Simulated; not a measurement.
# Cl4Bi2Ag2S2, a composed functional: a self-consistent calculation at fixed positions

Program: an electronic-structure code (development build), plane waves with its own PAW datasets. The cell matches entry 1509234 of the Crystallography Open Database, at 0.980 times its volume per atom.

## Input

Lengths are in Å, energies in eV and positions fractional. Keys for the starting density, mixing and convergence are left out.

```yaml
crystal:
  lattice:
    - [3.94423, 0.0, 0.0]
    - [1.972115, -6.809781, 0.0]
    - [0.0, 0.0, -8.764513]
  atoms:
    - { symbol: Cl, position: [0.34378, 0.31244, 0.43785] }
    - { symbol: Cl, position: [0.65622, 0.68756, 0.93785] }
    - { symbol: Cl, position: [0.65622, 0.68756, 0.56215] }
    - { symbol: Cl, position: [0.34378, 0.31244, 0.06215] }
    - { symbol: Bi, position: [0.29152, 0.41696, 0.75] }
    - { symbol: Bi, position: [0.70848, 0.58304, 0.25] }
    - { symbol: Ag, position: [0.0, 0.0, 0.5] }
    - { symbol: Ag, position: [0.0, 0.0, 0.0] }
    - { symbol: S, position: [0.91903, 0.16194, 0.75] }
    - { symbol: S, position: [0.08097, 0.83806, 0.25] }
kpoints:
  mp_grid: { grid: [5, 3, 2], shift: [0.5, 0.0, 0.5] }
magnetization:
  spin_polarized: false
scf:
  occupations: { method: methfessel_paxton, width: 0.0824 }
  lower_state_search: "off"
hamiltonian:
  pseudopotentials: { kind: paw }
  xc: { exchange: { pbe: 0.87, b88: 0.13 }, correlation: pbe }
total_charge: -1
basis:
  ecutwfc: 420
```

## Result

- Free energy: -46111.8119 eV per cell, -4611.1812 eV per atom (its zero depends on the PAW datasets)
- Energy extrapolated to zero smearing: -46111.8116 eV per cell
- Valence electrons: 109
- k-points at the start of the run: 8
- Spin: not polarised

Electrons near each atom are the smooth valence density's integral over a sphere (radii in Å: Cl 1.28, Bi 1.40, Ag 1.40, S 1.32). The spheres may overlap, only waves up to 11 Å⁻¹ are summed, and the values aren't ionic charges.

| Atom | Electrons |
|---|---|
| Cl 1 | 6.22 |
| Cl 2 | 6.22 |
| Cl 3 | 6.22 |
| Cl 4 | 6.22 |
| Bi 5 | 12.71 |
| Bi 6 | 12.71 |
| Ag 7 | 18.04 |
| Ag 8 | 18.04 |
| S 9 | 5.46 |
| S 10 | 5.46 |

Long-wave Fourier components of the smooth valence density, as its integral over the cell times exp(-iG·r), in electrons:

| h k l | d, Å | Re | Im |
|---|---|---|---|
| 0 1 0 | 6.810 | 8.50 | 0.00 |
| 0 1 1 | 5.377 | 11.7 | 0.00 |
| 0 1 -1 | 5.377 | -11.7 | 0.00 |
| 0 0 2 | 4.382 | 15.9 | 0.00 |
| 1 0 0 | 3.789 | 20.2 | 0.00 |
| 1 1 0 | 3.789 | 20.2 | 0.00 |
| 0 1 2 | 3.685 | 36.5 | 0.00 |
| 0 1 -2 | 3.685 | 36.5 | 0.00 |
| 1 0 1 | 3.478 | 8.90 | 0.00 |
| 1 0 -1 | 3.478 | -8.90 | 0.00 |
| 1 1 1 | 3.478 | -8.91 | 0.00 |
| 1 1 -1 | 3.478 | 8.91 | 0.00 |
| 0 2 0 | 3.405 | 21.7 | 0.00 |
| 0 2 1 | 3.174 | -5.00 | 0.00 |

This state isn't known to be the ground state.
